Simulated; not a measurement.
# Th4Ag2, PBE: a self-consistent calculation at fixed positions

Program: an electronic-structure code (development build), plane waves with its own PAW datasets. The cell is strained, with displaced atoms. It was generated, and needn't be a real material.

## Input

Lengths are in Å, energies in eV and positions fractional. Keys for the starting density, mixing and convergence are left out.

```yaml
crystal:
  lattice:
    - [0.155203, 0.024663, 5.818279]
    - [4.104741, -3.699677, 2.993921]
    - [3.862004, 3.612144, -2.792322]
  atoms:
    - { symbol: Th, position: [0.697753, 0.487818, 0.849647] }
    - { symbol: Th, position: [0.130737, 0.210511, 0.488378] }
    - { symbol: Th, position: [0.346467, 0.480164, 0.189868] }
    - { symbol: Th, position: [0.857376, 0.807378, 0.504511] }
    - { symbol: Ag, position: [0.257991, 0.999569, 0.974043] }
    - { symbol: Ag, position: [0.732169, 0.005006, 0.994055] }
kpoints:
  mp_grid: { grid: [4, 4, 4], shift: [0.5, 0.5, 0.5] }
magnetization:
  spin_polarized: false
scf:
  occupations: { method: fermi_dirac }
  lower_state_search: "off"
hamiltonian:
  pseudopotentials: { kind: paw }
  xc: pbe
basis:
  ecutwfc: 420
```

## Result

- Free energy: -68115.9385 eV per cell, -11352.6564 eV per atom (its zero depends on the PAW datasets)
- Energy extrapolated to zero smearing: -68115.8065 eV per cell
- Valence electrons: 86
- k-points at the start of the run: 32
- Spin: not polarised

Electrons near each atom are the smooth valence density's integral over a sphere (radii in Å: Th 1.40, Ag 1.40). The spheres may overlap, only waves up to 11 Å⁻¹ are summed, and the values aren't ionic charges.

| Atom | Electrons |
|---|---|
| Th 1 | 8.58 |
| Th 2 | 8.59 |
| Th 3 | 8.57 |
| Th 4 | 8.55 |
| Ag 5 | 18.23 |
| Ag 6 | 18.22 |

Long-wave Fourier components of the smooth valence density, as the integral over the cell of the density times exp(-iG·r), in electrons:

| h k l | d, Å | Re | Im |
|---|---|---|---|
| 0 1 0 | 5.457 | 21.6 | -2.45 |
| 0 0 1 | 5.332 | 24.3 | 1.96 |
| 1 1 0 | 4.814 | -3.54 | -0.14 |
| 1 0 -1 | 4.581 | -5.22 | 0.07 |
| 1 0 0 | 4.577 | 0.43 | 1.16 |
| 1 1 -1 | 4.535 | -4.17 | -0.70 |
| 0 1 1 | 3.978 | 19.4 | 2.88 |
| 0 1 -1 | 3.667 | 20.9 | -4.18 |
| 1 2 0 | 3.076 | -11.9 | 0.39 |
| 1 1 1 | 3.043 | 11.3 | -1.23 |
| 1 -1 -1 | 2.964 | -14.7 | 0.18 |
| 1 2 -1 | 2.926 | 8.21 | 0.42 |
| 1 0 -2 | 2.912 | 5.96 | 1.58 |
| 1 0 1 | 2.909 | -12.0 | 1.46 |

This state isn't known to be the ground state.
